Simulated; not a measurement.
# N4Ti4I4, a composed functional: a self-consistent calculation at fixed positions

Program: an electronic-structure code (development build), plane waves with its own PAW datasets. The cell is disordered. It was generated, and needn't be a real material.

## Input

Lengths are in Å, energies in eV and positions fractional. Keys for the starting density, mixing and convergence are left out.

```yaml
crystal:
  lattice:
    - [5.546813, 1.057925, 0.774458]
    - [0.98443, 5.879422, 0.560009]
    - [0.112255, 0.272289, 8.08501]
  atoms:
    - { symbol: "N", position: [0.256835, 0.054836, 0.714519] }
    - { symbol: "N", position: [0.792694, 0.0216, 0.238724] }
    - { symbol: "N", position: [0.117109, 0.415105, 0.687252] }
    - { symbol: "N", position: [0.053489, 0.136308, 0.314822] }
    - { symbol: Ti, position: [0.781956, 0.587059, 0.267208] }
    - { symbol: Ti, position: [0.552846, 0.232783, 0.50716] }
    - { symbol: Ti, position: [0.904448, 0.239394, 0.955187] }
    - { symbol: Ti, position: [0.419401, 0.59638, 0.789392] }
    - { symbol: I, position: [0.820266, 0.796632, 0.855393] }
    - { symbol: I, position: [0.419504, 0.094143, 0.089945] }
    - { symbol: I, position: [0.025537, 0.783527, 0.499553] }
    - { symbol: I, position: [0.275121, 0.666684, 0.161229] }
kpoints:
  mp_grid: { grid: [4, 3, 3], shift: [0.0, 0.5, 0.0] }
magnetization:
  spin_polarized: false
scf:
  occupations: { method: gaussian, width: 0.0162 }
  lower_state_search: "off"
hamiltonian:
  pseudopotentials: { kind: paw }
  xc: { exchange: { rpw86: 0.23, rpbe: 0.77 }, correlation: pbesol }
basis:
  ecutwfc: 420
```

## Result

- Free energy: -41748.3056 eV per cell, -3479.0255 eV per atom (its zero depends on the PAW datasets)
- Energy extrapolated to zero smearing: -41748.3050 eV per cell
- Valence electrons: 136
- k-points at the start of the run: 19
- Spin: not polarised

Electrons near each atom are the smooth valence density's integral over a sphere (radii in Å: N 1.02, Ti 1.40, I 1.40). The spheres may overlap, only waves up to 11 Å⁻¹ are summed, and the values aren't ionic charges.

| Atom | Electrons |
|---|---|
| N 1 | 4.39 |
| N 2 | 4.49 |
| N 3 | 4.43 |
| N 4 | 4.42 |
| Ti 5 | 10.46 |
| Ti 6 | 10.34 |
| Ti 7 | 10.41 |
| Ti 8 | 10.42 |
| I 9 | 15.12 |
| I 10 | 15.10 |
| I 11 | 15.07 |
| I 12 | 15.19 |

Long-wave Fourier components of the smooth valence density, as its integral over the cell times exp(-iG·r), in electrons:

| h k l | d, Å | Re | Im |
|---|---|---|---|
| 0 0 1 | 7.966 | 12.0 | -6.07 |
| 0 1 0 | 5.580 | 4.45 | 15.0 |
| 1 0 0 | 5.291 | 5.96 | -1.11 |
| 0 1 1 | 4.752 | 2.14 | -4.59 |
| 1 1 0 | 4.731 | 2.53 | 18.0 |
| 1 0 1 | 4.670 | -11.8 | 2.19 |
| 1 1 1 | 4.418 | -10.6 | -18.8 |
| 0 1 -1 | 4.408 | 5.12 | 0.93 |
| 1 0 -1 | 4.185 | -6.55 | -2.18 |
| 0 0 2 | 3.983 | -4.19 | -2.68 |
| 1 1 -1 | 3.789 | -3.95 | -12.3 |
| 1 0 2 | 3.381 | -24.5 | 19.5 |
| 0 1 2 | 3.372 | 8.47 | -18.6 |
| 1 1 2 | 3.346 | 7.15 | 18.7 |

This state isn't known to be the ground state.
